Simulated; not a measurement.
# Ag2P2Eu2, a composed functional: a self-consistent calculation at fixed positions

Program: an electronic-structure code (development build), plane waves with its own PAW datasets. The cell matches entry 7209335 of the Crystallography Open Database, at 1.034 times its volume per atom.

## Input

Lengths are in Å, energies in eV and positions fractional. Keys for the starting density, mixing and convergence are left out.

```yaml
crystal:
  lattice:
    - [2.221776, 3.848227, 0.0]
    - [-2.221776, 3.848227, 0.0]
    - [0.0, 0.0, 8.146006]
  atoms:
    - { symbol: Ag, position: [0.3333, 0.3334, 0.75] }
    - { symbol: Ag, position: [0.6666, 0.6667, 0.25] }
    - { symbol: P, position: [0.3333, 0.3334, 0.25] }
    - { symbol: P, position: [0.6666, 0.6667, 0.75] }
    - { symbol: Eu, position: [0.0, 0.0, 0.0] }
    - { symbol: Eu, position: [0.0, 0.0, 0.5] }
kpoints:
  mp_grid: { grid: [5, 5, 3], shift: [0.0, 0.0, 0.5] }
magnetization:
  spin_polarized: false
scf:
  occupations: { method: fermi_dirac }
  lower_state_search: "off"
hamiltonian:
  pseudopotentials: { kind: paw }
  xc: { exchange: { slater: 0.41, rpbe: 0.59 }, correlation: lyp }
basis:
  ecutwfc: 420
```

## Result

- Free energy: -33809.6815 eV per cell, -5634.9469 eV per atom (its zero depends on the PAW datasets)
- Energy extrapolated to zero smearing: -33808.7651 eV per cell
- Valence electrons: 82
- k-points at the start of the run: 18
- Spin: not polarised

Electrons near each atom are the smooth valence density's integral over a sphere (radii in Å: Ag 1.40, P 1.39, Eu 1.40). The spheres may overlap, only waves up to 11 Å⁻¹ are summed, and the values aren't ionic charges.

| Atom | Electrons |
|---|---|
| Ag 1 | 18.19 |
| Ag 2 | 18.19 |
| P 3 | 4.47 |
| P 4 | 4.47 |
| Eu 5 | 14.70 |
| Eu 6 | 14.70 |

Long-wave Fourier components of the smooth valence density, as its integral over the cell times exp(-iG·r), in electrons:

| h k l | d, Å | Re | Im |
|---|---|---|---|
| 0 0 2 | 4.073 | -11.9 | 0.00 |
| 0 1 0 | 3.848 | 5.79 | 0.01 |
| 1 0 0 | 3.848 | 5.79 | -0.01 |
| 1 1 0 | 3.848 | 5.80 | 0.00 |
| 0 1 1 | 3.479 | 19.9 | -0.01 |
| 0 1 -1 | 3.479 | -19.9 | 0.01 |
| 1 0 1 | 3.479 | 19.9 | 0.01 |
| 1 0 -1 | 3.479 | -19.9 | -0.01 |
| 1 1 1 | 3.479 | -19.9 | 0.00 |
| 1 1 -1 | 3.479 | 19.9 | 0.00 |
| 0 1 2 | 2.797 | 31.5 | 0.00 |
| 0 1 -2 | 2.797 | 31.5 | 0.00 |
| 1 0 2 | 2.797 | 31.5 | 0.00 |
| 1 0 -2 | 2.797 | 31.5 | 0.00 |

This state isn't known to be the ground state.
